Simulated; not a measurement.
# Zr2Si4Ir4, RPBE: a self-consistent calculation at fixed positions

Program: an electronic-structure code (development build), plane waves with its own PAW datasets. The cell is disordered. It was generated, and needn't be a real material.

## Input

Lengths are in Å, energies in eV and positions fractional. Keys for the starting density, mixing and convergence are left out.

```yaml
crystal:
  lattice:
    - [5.509088, 0.046707, -0.237458]
    - [0.170316, 5.728126, 0.314194]
    - [-0.072128, 0.352977, 5.06013]
  atoms:
    - { symbol: Zr, position: [0.927959, 0.458997, 0.077126] }
    - { symbol: Zr, position: [0.270585, 0.796699, 0.256038] }
    - { symbol: Si, position: [0.662668, 0.214594, 0.712029] }
    - { symbol: Si, position: [0.46166, 0.450905, 0.054039] }
    - { symbol: Si, position: [0.388152, 0.189026, 0.387575] }
    - { symbol: Si, position: [0.633805, 0.823464, 0.872003] }
    - { symbol: Ir, position: [0.140685, 0.855551, 0.740971] }
    - { symbol: Ir, position: [0.791898, 0.032691, 0.325698] }
    - { symbol: Ir, position: [0.698485, 0.60874, 0.504155] }
    - { symbol: Ir, position: [0.124621, 0.422162, 0.600267] }
kpoints:
  mp_grid: { grid: [3, 3, 4], shift: [0.0, 0.5, 0.5] }
magnetization:
  spin_polarized: false
scf:
  occupations: { method: fermi_dirac, width: 0.0304 }
  lower_state_search: "off"
hamiltonian:
  pseudopotentials: { kind: paw }
  xc: rpbe
basis:
  ecutwfc: 420
```

## Result

- Free energy: -58730.0624 eV per cell, -5873.0062 eV per atom (its zero depends on the PAW datasets)
- Energy extrapolated to zero smearing: -58730.0498 eV per cell
- Valence electrons: 108
- k-points at the start of the run: 18
- Spin: not polarised

Electrons near each atom are the smooth valence density's integral over a sphere (radii in Å: Zr 1.40, Si 1.40, Ir 1.40). The spheres may overlap, only waves up to 11 Å⁻¹ are summed, and the values aren't ionic charges.

| Atom | Electrons |
|---|---|
| Zr 1 | 10.33 |
| Zr 2 | 10.43 |
| Si 3 | 3.90 |
| Si 4 | 3.78 |
| Si 5 | 4.16 |
| Si 6 | 3.69 |
| Ir 7 | 15.96 |
| Ir 8 | 16.09 |
| Ir 9 | 16.30 |
| Ir 10 | 16.18 |

Long-wave Fourier components of the smooth valence density, as its integral over the cell times exp(-iG·r), in electrons:

| h k l | d, Å | Re | Im |
|---|---|---|---|
| 0 1 0 | 5.690 | -7.19 | 13.9 |
| 1 0 0 | 5.500 | 17.7 | 2.92 |
| 0 0 1 | 5.024 | -23.0 | -1.41 |
| 1 1 0 | 4.043 | 2.44 | -2.20 |
| 0 1 1 | 4.026 | 0.83 | -9.53 |
| 1 -1 0 | 3.872 | -8.95 | 1.89 |
| 1 0 -1 | 3.829 | -15.2 | -12.5 |
| 1 0 1 | 3.601 | 14.7 | 2.08 |
| 0 1 -1 | 3.551 | 6.86 | 4.88 |
| 1 -1 -1 | 3.278 | -21.7 | -9.44 |
| 1 1 1 | 3.220 | 7.58 | -3.79 |
| 1 1 -1 | 3.084 | 3.27 | 2.16 |
| 1 -1 1 | 2.892 | 0.77 | -2.85 |
| 0 2 0 | 2.845 | 12.5 | 9.86 |

This state isn't known to be the ground state.
